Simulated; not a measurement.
# Se2Ta, PBE: a self-consistent calculation at fixed positions

Program: an electronic-structure code (development build), plane waves with its own PAW datasets. The cell is a known structure type with other elements put in, then strained and with its atoms displaced. It was generated, and needn't be a real material.

## Input

Lengths are in Å, energies in eV and positions fractional. Keys for the starting density, mixing and convergence are left out.

```yaml
crystal:
  lattice:
    - [1.015787, -3.414584, -0.010282]
    - [0.934654, -1.614153, -2.960855]
    - [6.516375, -0.263561, 0.022604]
  atoms:
    - { symbol: Se, position: [0.799406, 0.689161, 0.759219] }
    - { symbol: Se, position: [0.290703, 0.295599, 0.24816] }
    - { symbol: Ta, position: [0.041803, 0.935632, 0.967925] }
kpoints:
  mp_grid: { grid: [6, 6, 3], shift: [0.5, 0.5, 0.0] }
magnetization:
  spin_polarized: false
scf:
  occupations: { method: gaussian, width: 0.1569 }
  lower_state_search: "off"
hamiltonian:
  pseudopotentials: { kind: paw }
  xc: pbe
basis:
  ecutwfc: 420
```

## Result

- Free energy: -20871.5131 eV per cell, -6957.1710 eV per atom (its zero depends on the PAW datasets)
- Energy extrapolated to zero smearing: -20871.4953 eV per cell
- Valence electrons: 45
- k-points at the start of the run: 54
- Spin: not polarised

Electrons near each atom are the smooth valence density's integral over a sphere (radii in Å: Se 1.40, Ta 1.40). The spheres may overlap, only waves up to 11 Å⁻¹ are summed, and the values aren't ionic charges.

| Atom | Electrons |
|---|---|
| Se 1 | 15.53 |
| Se 2 | 15.15 |
| Ta 3 | 11.57 |

Long-wave Fourier components of the smooth valence density, as its integral over the cell times exp(-iG·r), in electrons:

| h k l | d, Å | Re | Im |
|---|---|---|---|
| 0 0 1 | 6.109 | 11.5 | 2.10 |
| 0 0 2 | 3.054 | -15.8 | 3.65 |
| 1 1 1 | 3.051 | 12.0 | 0.77 |
| 1 0 0 | 2.970 | 6.83 | -1.83 |
| 0 1 0 | 2.958 | -1.16 | 2.24 |
| 1 0 1 | 2.931 | -14.1 | 6.09 |
| 1 1 0 | 2.887 | -13.5 | 5.63 |
| 0 1 1 | 2.823 | -15.0 | 3.01 |
| 1 1 2 | 2.596 | 23.1 | -2.49 |
| 0 1 -1 | 2.526 | 22.9 | 2.34 |
| 1 0 -1 | 2.470 | 22.7 | -7.10 |
| 1 0 2 | 2.404 | 3.00 | 1.25 |
| 1 1 -1 | 2.317 | -1.40 | 1.09 |
| 0 1 2 | 2.293 | 7.66 | 3.26 |

This state isn't known to be the ground state.
